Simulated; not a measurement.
# Se2CrK, PBEsol with spin-orbit coupling: a self-consistent calculation at fixed positions

Program: an electronic-structure code (development build), plane waves with its own PAW datasets. The cell is strained, with displaced atoms. It was generated, and needn't be a real material.

## Input

Lengths are in Å, energies in eV and positions fractional. Keys for the starting density, mixing and convergence are left out.

```yaml
crystal:
  lattice:
    - [-0.034728, 3.835992, 0.044297]
    - [3.308959, -1.948074, -0.025776]
    - [-1.10484, 1.841863, -7.802567]
  atoms:
    - { symbol: Se, position: [0.719663, 0.712286, 0.179474] }
    - { symbol: Se, position: [0.236251, 0.232018, 0.827359] }
    - { symbol: Cr, position: [0.546072, 0.01126, 0.010878], spin: 3, spin_axis: [-0.00905, 0.99989, 0.01155] }
    - { symbol: K, position: [0.040513, 0.599569, 0.531623] }
kpoints:
  mp_grid: { grid: [6, 6, 3], shift: [0.5, 0.0, 0.0] }
magnetization:
  noncollinear: true
  spin_orbit: true
scf:
  occupations: { method: fermi_dirac }
hamiltonian:
  pseudopotentials: { kind: paw_fr }
  xc: pbesol
basis:
  ecutwfc: 420
```

## Result

- Free energy: -15716.6470 eV per cell, -3929.1617 eV per atom (its zero depends on the PAW datasets)
- Energy extrapolated to zero smearing: -15716.6412 eV per cell
- Valence electrons: 55
- k-points at the start of the run: 108
- Spin: spinor wavefunctions
- Total spin moment of the cell: about (-0.3, 1.0, -2.8) μB

Electrons near each atom are the smooth valence density's integral over a sphere (radii in Å: Se 1.40, Cr 1.40, K 1.40). The spheres may overlap, only waves up to 11 Å⁻¹ are summed, and the values aren't ionic charges. The spin moments are the program's own, under a smooth weight round each atom that overlaps its neighbours', so an atom can show some of a neighbour's spin and they needn't add up to the total.

| Atom | Electrons | Spin moment (x, y, z), μB |
|---|---|---|
| Se 1 | 15.09 | 0.00, -0.01, 0.03 |
| Se 2 | 15.07 | 0.00, -0.01, 0.04 |
| Cr 3 | 13.19 | -0.23, 0.90, -2.58 |
| K 4 | 7.86 | 0.00, 0.00, 0.00 |

Long-wave Fourier components of the smooth valence density, as its integral over the cell times exp(-iG·r), in electrons:

| h k l | d, Å | Re | Im |
|---|---|---|---|
| 0 0 1 | 7.824 | 18.7 | 0.41 |
| 0 0 2 | 3.912 | 1.06 | -3.17 |
| 1 -1 1 | 3.297 | 6.05 | 3.17 |
| 1 0 0 | 3.264 | -5.34 | 1.25 |
| 0 1 0 | 3.260 | 4.01 | 2.23 |
| 1 -1 0 | 3.230 | 8.31 | -0.65 |
| 0 1 -1 | 3.167 | -5.91 | -6.28 |
| 1 0 1 | 3.151 | 5.70 | 8.00 |
| 1 0 -1 | 2.891 | -33.0 | -0.80 |
| 1 -1 2 | 2.877 | -26.2 | 4.31 |
| 0 1 1 | 2.873 | 30.4 | -2.01 |
| 1 -1 -1 | 2.748 | 4.53 | 3.69 |
| 0 1 -2 | 2.692 | -10.8 | -1.72 |
| 1 0 2 | 2.670 | 12.3 | 2.49 |

This state isn't known to be the ground state.
